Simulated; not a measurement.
# H4Br4O6Mo2, r2SCAN: a self-consistent calculation at fixed positions

Program: an electronic-structure code (development build), plane waves with its own PAW datasets. The cell is a known structure type with other elements put in, then strained and with its atoms displaced. It was generated, and needn't be a real material.

## Input

Lengths are in Å, energies in eV and positions fractional. Keys for the starting density, mixing and convergence are left out.

```yaml
crystal:
  lattice:
    - [9.485121, -0.03944, 0.142878]
    - [-0.016622, 4.071036, 0.015724]
    - [0.107011, 0.027944, 7.168736]
  atoms:
    - { symbol: H, position: [0.117401, 0.20699, 0.036921] }
    - { symbol: H, position: [0.379044, 0.80407, 0.546186] }
    - { symbol: H, position: [0.879299, 0.20781, 0.055651] }
    - { symbol: H, position: [0.625196, 0.769515, 0.538834] }
    - { symbol: Br, position: [0.24984, 0.20824, 0.19056] }
    - { symbol: Br, position: [0.243542, 0.754951, 0.694505] }
    - { symbol: Br, position: [0.736517, 0.24882, 0.189488] }
    - { symbol: Br, position: [0.748564, 0.771258, 0.691828] }
    - { symbol: O, position: [0.009358, 0.7387, 0.23903] }
    - { symbol: O, position: [0.501345, 0.277982, 0.711314] }
    - { symbol: O, position: [0.005799, 0.26533, 0.482031] }
    - { symbol: O, position: [0.500213, 0.71451, 0.000316] }
    - { symbol: O, position: [0.994727, 0.23803, 0.921301] }
    - { symbol: O, position: [0.515103, 0.752871, 0.419164] }
    - { symbol: Mo, position: [0.993918, 0.30219, 0.254967] }
    - { symbol: Mo, position: [0.501622, 0.685603, 0.752765] }
kpoints:
  mp_grid: { grid: [2, 5, 3], shift: [0.0, 0.5, 0.0] }
magnetization:
  spin_polarized: false
scf:
  occupations: { method: fermi_dirac }
  lower_state_search: "off"
hamiltonian:
  pseudopotentials: { kind: paw }
  xc: r2scan
basis:
  ecutwfc: 500
```

## Result

- Free energy: -24575.7431 eV per cell, -1535.9839 eV per atom (its zero depends on the PAW datasets)
- Energy extrapolated to zero smearing: -24575.7373 eV per cell
- Valence electrons: 96
- k-points at the start of the run: 16
- Spin: not polarised

Electrons near each atom are the smooth valence density's integral over a sphere (radii in Å: H 0.66, Br 1.40, O 0.95, Mo 1.40). The spheres may overlap, only waves up to 11 Å⁻¹ are summed, and the values aren't ionic charges.

| Atom | Electrons |
|---|---|
| H 1 | 0.62 |
| H 2 | 0.61 |
| H 3 | 0.67 |
| H 4 | 0.69 |
| Br 5 | 6.15 |
| Br 6 | 6.15 |
| Br 7 | 6.15 |
| Br 8 | 6.24 |
| O 9 | 5.70 |
| O 10 | 5.78 |
| O 11 | 5.77 |
| O 12 | 5.58 |
| O 13 | 5.48 |
| O 14 | 5.48 |
| Mo 15 | 13.86 |
| Mo 16 | 13.71 |

Long-wave Fourier components of the smooth valence density, as its integral over the cell times exp(-iG·r), in electrons:

| h k l | d, Å | Re | Im |
|---|---|---|---|
| 1 0 0 | 9.482 | -0.30 | 0.88 |
| 0 0 1 | 7.166 | -0.83 | -0.89 |
| 1 0 1 | 5.801 | 2.26 | -29.0 |
| 1 0 -1 | 5.636 | 1.95 | 28.3 |
| 2 0 0 | 4.741 | 33.8 | -2.53 |
| 0 1 0 | 4.071 | -6.84 | -0.11 |
| 2 0 1 | 4.010 | -1.42 | 0.57 |
| 2 0 -1 | 3.900 | -0.40 | 2.16 |
| 1 -1 0 | 3.752 | 1.96 | 27.5 |
| 1 1 0 | 3.729 | 2.31 | -29.0 |
| 0 0 2 | 3.583 | -20.4 | -3.86 |
| 0 1 1 | 3.552 | -16.6 | -5.94 |
| 0 1 -1 | 3.528 | 16.5 | -3.33 |
| 1 0 2 | 3.385 | -0.77 | 3.00 |

This state isn't known to be the ground state.
